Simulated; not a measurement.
# Rh2Y, PBE: a self-consistent calculation at fixed positions

Program: an electronic-structure code (development build), plane waves with its own PAW datasets. The cell is a known structure type with other elements put in, at an estimated volume. It was generated, and needn't be a real material.

## Input

Lengths are in Å, energies in eV and positions fractional. Keys for the starting density, mixing and convergence are left out.

```yaml
crystal:
  lattice:
    - [0.0, 4.027183, 0.0]
    - [4.027183, 0.0, 0.0]
    - [2.013592, 2.013592, -4.893629]
  atoms:
    - { symbol: Rh, position: [0.75, 0.25, 0.5] }
    - { symbol: Rh, position: [0.25, 0.75, 0.5] }
    - { symbol: "Y", position: [0.0, 0.0, 0.0] }
kpoints:
  mp_grid: { grid: [5, 5, 4], shift: [0.0, 0.0, 0.5] }
magnetization:
  spin_polarized: false
scf:
  occupations: { method: fermi_dirac, width: 0.0165 }
  lower_state_search: "off"
hamiltonian:
  pseudopotentials: { kind: paw }
  xc: pbe
basis:
  ecutwfc: 420
```

## Result

- Free energy: -16654.0498 eV per cell, -5551.3499 eV per atom (its zero depends on the PAW datasets)
- Energy extrapolated to zero smearing: -16654.0462 eV per cell
- Valence electrons: 45
- k-points at the start of the run: 30
- Spin: not polarised

Electrons near each atom are the smooth valence density's integral over a sphere (radii in Å: Rh 1.40, Y 1.40). The spheres may overlap, only waves up to 11 Å⁻¹ are summed, and the values aren't ionic charges.

| Atom | Electrons |
|---|---|
| Rh 1 | 15.96 |
| Rh 2 | 15.96 |
| Y 3 | 8.69 |

Long-wave Fourier components of the smooth valence density, as the integral over the cell of the density times exp(-iG·r), in electrons:

| h k l | d, Å | Re | Im |
|---|---|---|---|
| 0 0 1 | 4.894 | -20.6 | 0.00 |
| 0 1 0 | 3.724 | 6.41 | 0.00 |
| 0 1 1 | 3.724 | 6.41 | 0.00 |
| 1 0 0 | 3.724 | 6.41 | 0.00 |
| 1 0 1 | 3.724 | 6.41 | 0.00 |
| 1 1 1 | 2.848 | -15.5 | 0.00 |
| 1 -1 0 | 2.848 | -15.5 | 0.00 |
| 0 1 2 | 2.535 | 4.17 | 0.00 |
| 0 1 -1 | 2.535 | 4.17 | 0.00 |
| 1 0 2 | 2.535 | 4.17 | 0.00 |
| 1 0 -1 | 2.535 | 4.17 | 0.00 |
| 1 1 0 | 2.461 | 21.7 | 0.00 |
| 1 1 2 | 2.461 | 21.7 | 0.00 |
| 1 -1 1 | 2.461 | 21.7 | 0.00 |

This state isn't known to be the ground state.
